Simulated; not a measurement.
# Br2O2Sc2, r2SCAN: a self-consistent calculation at fixed positions

Program: an electronic-structure code (development build), plane waves with its own PAW datasets. The cell is strained, with displaced atoms. It was generated, and needn't be a real material.

## Input

Lengths are in Å, energies in eV and positions fractional. Keys for the starting density, mixing and convergence are left out.

```yaml
crystal:
  lattice:
    - [3.532748, 0.005943, -0.00811]
    - [0.006619, 3.908692, -0.006078]
    - [-0.019871, -0.013372, 8.623674]
  atoms:
    - { symbol: Br, position: [0.270536, 0.271497, 0.157543] }
    - { symbol: Br, position: [0.733057, 0.736071, 0.83089] }
    - { symbol: O, position: [0.748729, 0.787321, 0.469776] }
    - { symbol: O, position: [0.226698, 0.248669, 0.530351] }
    - { symbol: Sc, position: [0.760537, 0.283661, 0.401498] }
    - { symbol: Sc, position: [0.242211, 0.746006, 0.599987] }
kpoints:
  mp_grid: { grid: [5, 5, 2], shift: [0.0, 0.0, 0.0] }
magnetization:
  spin_polarized: false
scf:
  occupations: { method: gaussian, width: 0.0747 }
  lower_state_search: "off"
hamiltonian:
  pseudopotentials: { kind: paw }
  xc: r2scan
basis:
  ecutwfc: 500
```

## Result

- Free energy: -11016.8389 eV per cell, -1836.1398 eV per atom (its zero depends on the PAW datasets)
- Energy extrapolated to zero smearing: -11016.8389 eV per cell
- Valence electrons: 48
- k-points at the start of the run: 26
- Spin: not polarised

Electrons near each atom are the smooth valence density's integral over a sphere (radii in Å: Br 1.40, O 0.95, Sc 1.40). The spheres may overlap, only waves up to 11 Å⁻¹ are summed, and the values aren't ionic charges.

| Atom | Electrons |
|---|---|
| Br 1 | 6.12 |
| Br 2 | 6.15 |
| O 3 | 5.83 |
| O 4 | 5.84 |
| Sc 5 | 9.99 |
| Sc 6 | 9.98 |

Long-wave Fourier components of the smooth valence density, as the integral over the cell of the density times exp(-iG·r), in electrons:

| h k l | d, Å | Re | Im |
|---|---|---|---|
| 0 0 1 | 8.624 | -21.0 | 0.30 |
| 0 0 2 | 4.312 | 10.6 | -0.41 |
| 0 1 0 | 3.909 | -1.45 | 0.06 |
| 0 1 -1 | 3.564 | 12.5 | -0.87 |
| 0 1 1 | 3.556 | -13.0 | 0.49 |
| 1 0 0 | 3.533 | 0.62 | 0.06 |
| 1 0 -1 | 3.274 | -5.51 | -0.42 |
| 1 0 1 | 3.264 | 2.14 | -0.16 |
| 0 1 -2 | 2.900 | -2.77 | 0.03 |
| 0 1 2 | 2.891 | 4.39 | -1.08 |
| 0 0 3 | 2.874 | -9.28 | -0.63 |
| 1 0 -2 | 2.739 | 19.3 | -0.06 |
| 1 0 2 | 2.727 | -17.1 | -0.26 |
| 1 1 0 | 2.625 | -1.43 | -0.68 |

This state isn't known to be the ground state.
